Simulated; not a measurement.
# S4Cl4Nb2, r2SCANh: a self-consistent calculation at fixed positions

Program: an electronic-structure code (development build), plane waves with its own PAW datasets. The cell is strained, with displaced atoms. It was generated, and needn't be a real material.

## Input

Lengths are in Å, energies in eV and positions fractional. Keys for the starting density, mixing and convergence are left out.

```yaml
crystal:
  lattice:
    - [-0.798526, 0.003716, 6.227127]
    - [-0.410683, -5.810384, 3.108881]
    - [6.271289, 0.01481, 3.116372]
  atoms:
    - { symbol: S, position: [0.893333, 0.952955, 0.335458] }
    - { symbol: S, position: [0.141097, 0.990056, 0.67516] }
    - { symbol: Cl, position: [0.419324, 0.59221, 0.262333] }
    - { symbol: Cl, position: [0.966073, 0.580093, 0.749877] }
    - { symbol: Cl, position: [0.573498, 0.41188, 0.777853] }
    - { symbol: Cl, position: [0.042867, 0.404071, 0.255234] }
    - { symbol: Nb, position: [0.135805, 0.756422, 0.012058] }
    - { symbol: Nb, position: [0.881934, 0.26418, 0.99619] }
    - { symbol: S, position: [0.64674, 0.982648, 0.165812] }
    - { symbol: S, position: [0.34584, 0.989695, 0.843759] }
kpoints:
  mp_grid: { grid: [2, 2, 2], shift: [0, 0, 0] }
magnetization:
  spin_polarized: false
scf:
  occupations: { method: fermi_dirac }
hamiltonian:
  pseudopotentials: { kind: paw }
  xc: r2scanh
basis:
  ecutwfc: 500
```

## Result

The hybrid ran on the mesh above. Its free energy and density were then corrected to a 4×3×3 mesh, by adding the change that an r2SCAN run showed between the two meshes.

- Free energy: -17093.0879 eV per cell, -1709.3088 eV per atom (its zero depends on the PAW datasets)
- Valence electrons: 78
- k-points at the start of the run: 8
- Spin: not polarised

Electrons near each atom are the smooth valence density's integral over a sphere (radii in Å: S 1.32, Cl 1.28, Nb 1.40). The spheres may overlap, only waves up to 11 Å⁻¹ are summed, and the values aren't ionic charges.

| Atom | Electrons |
|---|---|
| S 1 | 5.30 |
| S 2 | 5.43 |
| Cl 3 | 6.19 |
| Cl 4 | 6.18 |
| Cl 5 | 6.21 |
| Cl 6 | 6.17 |
| Nb 7 | 11.13 |
| Nb 8 | 10.93 |
| S 9 | 5.24 |
| S 10 | 5.55 |

Long-wave Fourier components of the smooth valence density, as the integral over the cell of the density times exp(-iG·r), in electrons:

| h k l | d, Å | Re | Im |
|---|---|---|---|
| 0 0 1 | 6.617 | 22.7 | -0.67 |
| 0 1 0 | 5.812 | -1.61 | 2.14 |
| 1 1 0 | 5.284 | 14.6 | -1.99 |
| 1 0 0 | 5.283 | 16.1 | -2.11 |
| 1 0 1 | 4.887 | 10.2 | -0.71 |
| 1 1 1 | 4.875 | 17.0 | -1.64 |
| 0 1 -1 | 4.376 | -1.89 | -0.71 |
| 0 1 1 | 4.358 | 1.96 | -1.07 |
| 1 1 -1 | 3.646 | 1.48 | -2.31 |
| 1 0 -1 | 3.640 | 4.42 | 0.25 |
| 0 0 2 | 3.308 | -6.85 | 1.90 |
| 1 0 2 | 3.268 | 8.03 | -1.22 |
| 1 1 2 | 3.261 | 11.1 | 0.15 |
| 1 2 0 | 3.244 | -11.6 | 2.39 |

This state isn't known to be the ground state.
